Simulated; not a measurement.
# Ba2Cu4O4, PBE: a self-consistent calculation at fixed positions

Program: an electronic-structure code (development build), plane waves with its own PAW datasets. The cell is strained, with displaced atoms. It was generated, and needn't be a real material.

## Input

Lengths are in Å, energies in eV and positions fractional. Keys for the starting density, mixing and convergence are left out.

```yaml
crystal:
  lattice:
    - [-0.00092, 5.855934, -0.023343]
    - [5.835198, -0.00092, -0.045357]
    - [2.957026, 2.948035, -5.276882]
  atoms:
    - { symbol: Ba, position: [0.877864, 0.12152, 0.74892] }
    - { symbol: Ba, position: [0.137708, 0.878596, 0.243932] }
    - { symbol: Cu, position: [0.498935, 0.503953, 0.995728] }
    - { symbol: Cu, position: [0.495552, 0.005528, 0.501311] }
    - { symbol: Cu, position: [0.00101, 0.490298, 0.997049] }
    - { symbol: Cu, position: [0.506561, 0.509793, 0.501625] }
    - { symbol: O, position: [0.38775, 0.131889, 0.72367] }
    - { symbol: O, position: [0.129433, 0.393332, 0.220293] }
    - { symbol: O, position: [0.620981, 0.871166, 0.271361] }
    - { symbol: O, position: [0.869833, 0.620459, 0.757545] }
kpoints:
  mp_grid: { grid: [4, 4, 4], shift: [0.0, 0.5, 0.0] }
magnetization:
  spin_polarized: false
scf:
  occupations: { method: fermi_dirac }
  lower_state_search: "off"
hamiltonian:
  pseudopotentials: { kind: paw }
  xc: pbe
basis:
  ecutwfc: 420
```

## Result

- Free energy: -40672.8354 eV per cell, -4067.2835 eV per atom (its zero depends on the PAW datasets)
- Energy extrapolated to zero smearing: -40672.8354 eV per cell
- Valence electrons: 120
- k-points at the start of the run: 32
- Spin: not polarised

Electrons near each atom are the smooth valence density's integral over a sphere (radii in Å: Ba 1.40, Cu 1.40, O 0.95). The spheres may overlap, only waves up to 11 Å⁻¹ are summed, and the values aren't ionic charges.

| Atom | Electrons |
|---|---|
| Ba 1 | 7.37 |
| Ba 2 | 7.36 |
| Cu 3 | 18.73 |
| Cu 4 | 18.92 |
| Cu 5 | 18.83 |
| Cu 6 | 18.79 |
| O 7 | 5.63 |
| O 8 | 5.62 |
| O 9 | 5.62 |
| O 10 | 5.60 |

Long-wave Fourier components of the smooth valence density, as the integral over the cell of the density times exp(-iG·r), in electrons:

| h k l | d, Å | Re | Im |
|---|---|---|---|
| 0 0 1 | 5.242 | -0.17 | 1.17 |
| 0 1 1 | 5.132 | -26.4 | -1.87 |
| 1 0 1 | 5.130 | 26.3 | -1.27 |
| 1 0 0 | 5.095 | -25.9 | -0.19 |
| 0 1 0 | 5.065 | -25.5 | 0.14 |
| 1 -1 0 | 4.134 | -0.67 | 0.90 |
| 1 1 1 | 4.132 | 0.25 | 0.52 |
| 1 1 2 | 3.272 | 10.6 | -1.46 |
| 1 -1 -1 | 3.255 | -10.8 | 1.96 |
| 1 -1 1 | 3.238 | 10.7 | 3.54 |
| 1 1 0 | 3.220 | -10.9 | -2.19 |
| 0 1 2 | 3.019 | -36.3 | -1.29 |
| 1 0 2 | 3.011 | -36.6 | -0.73 |
| 1 0 -1 | 2.990 | 36.1 | -0.63 |

This state isn't known to be the ground state.
